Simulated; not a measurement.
# Ca2H2Cl2, a composed functional: a self-consistent calculation at fixed positions

Program: an electronic-structure code (development build), plane waves with its own PAW datasets. The cell is a known structure type with other elements put in, then strained and with its atoms displaced. It was generated, and needn't be a real material.

## Input

Lengths are in Å, energies in eV and positions fractional. Keys for the starting density, mixing and convergence are left out.

```yaml
crystal:
  lattice:
    - [3.83901, -0.031077, 0.080428]
    - [-0.031077, 3.713233, -0.117095]
    - [0.164921, -0.240108, 7.793594]
  atoms:
    - { symbol: Ca, position: [0.977759, 0.487778, 0.130295] }
    - { symbol: Ca, position: [0.497831, 0.001379, 0.863508] }
    - { symbol: H, position: [0.0142, 0.995706, 0.992156] }
    - { symbol: H, position: [0.46577, 0.49008, 0.985632] }
    - { symbol: Cl, position: [0.053992, 0.557999, 0.68691] }
    - { symbol: Cl, position: [0.510213, 0.013893, 0.294867] }
kpoints:
  mp_grid: { grid: [5, 5, 3], shift: [0.0, 0.0, 0.0] }
magnetization:
  spin_polarized: false
scf:
  occupations: { method: fermi_dirac }
  lower_state_search: "off"
hamiltonian:
  pseudopotentials: { kind: paw }
  xc: { exchange: { pbe: 0.69, b88: 0.31 }, correlation: vwn5 }
basis:
  ecutwfc: 420
```

## Result

- Free energy: -5919.4619 eV per cell, -986.5770 eV per atom (its zero depends on the PAW datasets)
- Energy extrapolated to zero smearing: -5919.4619 eV per cell
- Valence electrons: 36
- k-points at the start of the run: 38
- Spin: not polarised

Electrons near each atom are the smooth valence density's integral over a sphere (radii in Å: Ca 1.40, H 0.66, Cl 1.28). The spheres may overlap, only waves up to 11 Å⁻¹ are summed, and the values aren't ionic charges.

| Atom | Electrons |
|---|---|
| Ca 1 | 8.49 |
| Ca 2 | 8.55 |
| H 3 | 0.76 |
| H 4 | 0.76 |
| Cl 5 | 6.26 |
| Cl 6 | 6.26 |

Long-wave Fourier components of the smooth valence density, as its integral over the cell times exp(-iG·r), in electrons:

| h k l | d, Å | Re | Im |
|---|---|---|---|
| 0 0 1 | 7.777 | 9.57 | 0.15 |
| 0 0 2 | 3.889 | -6.76 | -0.65 |
| 1 0 0 | 3.836 | -0.31 | -0.72 |
| 0 1 0 | 3.708 | 0.32 | 0.66 |
| 1 0 1 | 3.498 | 2.14 | -0.68 |
| 0 1 -1 | 3.430 | 2.29 | -2.34 |
| 1 0 -1 | 3.385 | -2.51 | 2.20 |
| 0 1 1 | 3.269 | -1.80 | 0.73 |
| 1 0 2 | 2.789 | 1.01 | -14.1 |
| 0 1 -2 | 2.770 | -1.58 | -14.8 |
| 1 -1 0 | 2.686 | -14.5 | -0.54 |
| 1 0 -2 | 2.676 | 0.94 | 14.0 |
| 1 1 0 | 2.647 | -13.4 | 1.37 |
| 0 1 2 | 2.604 | -0.40 | 12.6 |

This state isn't known to be the ground state.
